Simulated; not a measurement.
# YOsSb, PBE +U with spin-orbit coupling: a self-consistent calculation at fixed positions

Program: an electronic-structure code (development build), plane waves with its own PAW datasets. The cell is a known structure type with other elements put in, then strained and with its atoms displaced. It was generated, and needn't be a real material.

## Input

Lengths are in Å, energies in eV and positions fractional. Keys for the starting density, mixing and convergence are left out.

```yaml
crystal:
  lattice:
    - [0.049197, 3.316768, 3.255801]
    - [3.267759, 0.091267, 3.213731]
    - [3.281384, 3.288323, 0.077641]
  atoms:
    - { symbol: "Y", position: [0.466788, 0.505095, 0.524676] }
    - { symbol: Os, position: [0.258701, 0.273334, 0.244482] }
    - { symbol: Sb, position: [0.99208, 0.99204, 0.017141] }
kpoints:
  mp_grid: { grid: [5, 5, 5], shift: [0.0, 0.0, 0.5] }
magnetization:
  noncollinear: true
  spin_orbit: true
scf:
  occupations: { method: fermi_dirac, width: 0.0162 }
hamiltonian:
  pseudopotentials: { kind: paw_fr }
  xc: pbe
  hubbard:
    projectors: all-electron-ortho-atomic
    sites: [{ species: Os, l: d, u_eff: 4.16 }]
basis:
  ecutwfc: 420
```

## Result

- Free energy: -21746.6567 eV per cell, -7248.8856 eV per atom (its zero depends on the PAW datasets)
- Energy extrapolated to zero smearing: -21746.6552 eV per cell
- Valence electrons: 42
- k-points at the start of the run: 63
- Spin: spinor wavefunctions, with every site's spin moment under 0.01 μB

Electrons near each atom are the smooth valence density's integral over a sphere (radii in Å: Y 1.40, Os 1.40, Sb 1.40). The spheres may overlap, only waves up to 11 Å⁻¹ are summed, and the values aren't ionic charges.

| Atom | Electrons |
|---|---|
| Y 1 | 9.11 |
| Os 2 | 15.13 |
| Sb 3 | 13.24 |

Eigenvalues of the Hubbard occupation matrices (spin and orbital together):

- Os 2 5d: 0.66 0.66 0.71 0.71 0.74 0.74 0.83 0.83 0.84 0.84

Long-wave Fourier components of the smooth valence density, as its integral over the cell times exp(-iG·r), in electrons:

| h k l | d, Å | Re | Im |
|---|---|---|---|
| 1 1 1 | 3.818 | 5.73 | 10.9 |
| 1 0 0 | 3.742 | 3.33 | -12.0 |
| 0 0 1 | 3.697 | 4.23 | -11.2 |
| 0 1 0 | 3.677 | 2.17 | -10.2 |
| 1 0 1 | 3.255 | 5.21 | -0.04 |
| 0 1 1 | 3.249 | 5.17 | -0.50 |
| 1 1 0 | 3.194 | 5.23 | 3.88 |
| 2 1 1 | 2.323 | 17.0 | -0.30 |
| 1 1 2 | 2.322 | 17.1 | -2.16 |
| 1 2 1 | 2.290 | 16.6 | -1.73 |
| 1 -1 0 | 2.278 | 16.7 | 1.45 |
| 1 0 -1 | 2.266 | 16.3 | 1.77 |
| 0 1 -1 | 2.239 | 16.2 | 0.35 |
| 2 1 2 | 1.992 | 2.08 | -5.49 |

A later search on this cell and these settings reached a lower state, so the state above isn't the ground state.
